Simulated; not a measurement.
# Zn2AgPd, a composed functional: a self-consistent calculation at fixed positions

Program: an electronic-structure code (development build), plane waves with its own PAW datasets. The cell is a known structure type with other elements put in, then strained and with its atoms displaced. It was generated, and needn't be a real material.

## Input

Lengths are in Å, energies in eV and positions fractional. Keys for the starting density, mixing and convergence are left out.

```yaml
crystal:
  lattice:
    - [0.003436, 3.118694, 3.111677]
    - [3.118416, -0.019675, 3.134788]
    - [3.060389, 3.083778, 0.038352]
  atoms:
    - { symbol: Zn, position: [0.228753, 0.298403, 0.243523] }
    - { symbol: Zn, position: [0.697665, 0.854984, 0.797067] }
    - { symbol: Ag, position: [0.082797, 0.98712, 0.937115] }
    - { symbol: Pd, position: [0.403535, 0.462862, 0.536142] }
kpoints:
  mp_grid: { grid: [3, 3, 4], shift: [0, 0, 0] }
magnetization:
  spin_polarized: false
scf:
  occupations: { method: fermi_dirac }
hamiltonian:
  pseudopotentials: { kind: paw }
  xc: { preset: r2scan0, exx: 0.194 }
basis:
  ecutwfc: 500
```

## Result

The hybrid ran on the mesh above. Its free energy and density were then corrected to a 5×5×5 mesh, by adding the change that an r2SCAN run showed between the two meshes.

- Free energy: -21236.8737 eV per cell, -5309.2184 eV per atom (its zero depends on the PAW datasets)
- Valence electrons: 61
- k-points at the start of the run: 19
- Spin: not polarised

Electrons near each atom are the smooth valence density's integral over a sphere (radii in Å: Zn 1.40, Ag 1.40, Pd 1.40). The spheres may overlap, only waves up to 11 Å⁻¹ are summed, and the values aren't ionic charges.

| Atom | Electrons |
|---|---|
| Zn 1 | 11.60 |
| Zn 2 | 11.75 |
| Ag 3 | 18.51 |
| Pd 4 | 17.68 |

Long-wave Fourier components of the smooth valence density, as its integral over the cell times exp(-iG·r), in electrons:

| h k l | d, Å | Re | Im |
|---|---|---|---|
| 0 1 0 | 3.619 | 4.13 | -3.49 |
| 1 1 1 | 3.589 | -0.90 | -6.60 |
| 1 0 0 | 3.583 | -0.36 | -15.0 |
| 0 0 1 | 3.530 | 3.20 | 8.00 |
| 1 0 1 | 3.111 | 6.95 | 1.06 |
| 1 1 0 | 3.104 | 3.07 | 7.76 |
| 0 1 1 | 3.087 | 10.2 | 15.3 |
| 1 -1 0 | 2.211 | 25.8 | 6.44 |
| 1 2 1 | 2.211 | 23.3 | -2.83 |
| 2 1 1 | 2.203 | 24.4 | 0.90 |
| 0 1 -1 | 2.191 | 29.3 | -3.93 |
| 1 1 2 | 2.172 | 27.3 | 0.23 |
| 1 0 -1 | 2.167 | 23.5 | 3.42 |
| 1 -1 1 | 1.884 | -0.26 | -3.33 |

This state isn't known to be the ground state.
